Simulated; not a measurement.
# Na2Au2O4, r2SCAN: a self-consistent calculation at fixed positions

Program: an electronic-structure code (development build), plane waves with its own PAW datasets. The cell is disordered. It was generated, and needn't be a real material.

## Input

Lengths are in Å, energies in eV and positions fractional. Keys for the starting density, mixing and convergence are left out.

```yaml
crystal:
  lattice:
    - [4.722714, -1.07459, -0.32547]
    - [-0.470761, 5.105432, 0.092242]
    - [-0.527729, 0.120315, 5.842363]
  atoms:
    - { symbol: Na, position: [0.721606, 0.605547, 0.737534] }
    - { symbol: Na, position: [0.110333, 0.886258, 0.210774] }
    - { symbol: Au, position: [0.737792, 0.159289, 0.421231] }
    - { symbol: Au, position: [0.224312, 0.105776, 0.732933] }
    - { symbol: O, position: [0.614513, 0.560147, 0.293705] }
    - { symbol: O, position: [0.21966, 0.464135, 0.047752] }
    - { symbol: O, position: [0.218824, 0.671458, 0.605546] }
    - { symbol: O, position: [0.828391, 0.216694, 0.013508] }
kpoints:
  mp_grid: { grid: [4, 4, 3], shift: [0.0, 0.0, 0.5] }
magnetization:
  spin_polarized: false
scf:
  occupations: { method: gaussian, width: 0.2837 }
  lower_state_search: "off"
hamiltonian:
  pseudopotentials: { kind: paw }
  xc: r2scan
basis:
  ecutwfc: 500
```

## Result

- Free energy: -31565.4669 eV per cell, -3945.6834 eV per atom (its zero depends on the PAW datasets)
- Energy extrapolated to zero smearing: -31565.3504 eV per cell
- Valence electrons: 80
- k-points at the start of the run: 26
- Spin: not polarised

Electrons near each atom are the smooth valence density's integral over a sphere (radii in Å: Na 1.40, Au 1.40, O 0.95). The spheres may overlap, only waves up to 11 Å⁻¹ are summed, and the values aren't ionic charges.

| Atom | Electrons |
|---|---|
| Na 1 | 8.25 |
| Na 2 | 8.23 |
| Au 3 | 17.54 |
| Au 4 | 17.55 |
| O 5 | 5.28 |
| O 6 | 5.20 |
| O 7 | 5.33 |
| O 8 | 5.29 |

Long-wave Fourier components of the smooth valence density, as the integral over the cell of the density times exp(-iG·r), in electrons:

| h k l | d, Å | Re | Im |
|---|---|---|---|
| 0 0 1 | 5.793 | -10.1 | 4.73 |
| 0 1 0 | 4.874 | 8.65 | -12.5 |
| 1 0 0 | 4.560 | 6.31 | 0.57 |
| 1 -1 0 | 4.000 | 0.79 | -6.94 |
| 1 0 -1 | 3.881 | -8.24 | -9.51 |
| 0 1 -1 | 3.735 | -7.74 | 1.44 |
| 0 1 1 | 3.724 | -4.87 | 2.66 |
| 1 -1 -1 | 3.514 | -1.06 | -11.3 |
| 1 0 1 | 3.345 | 17.6 | -9.20 |
| 1 -1 1 | 3.107 | 15.4 | 12.2 |
| 1 1 0 | 2.913 | 15.0 | -7.15 |
| 0 0 2 | 2.897 | -11.9 | -2.11 |
| 1 1 -1 | 2.712 | -19.8 | 15.0 |
| 1 0 -2 | 2.633 | 18.2 | 16.3 |

This state isn't known to be the ground state.
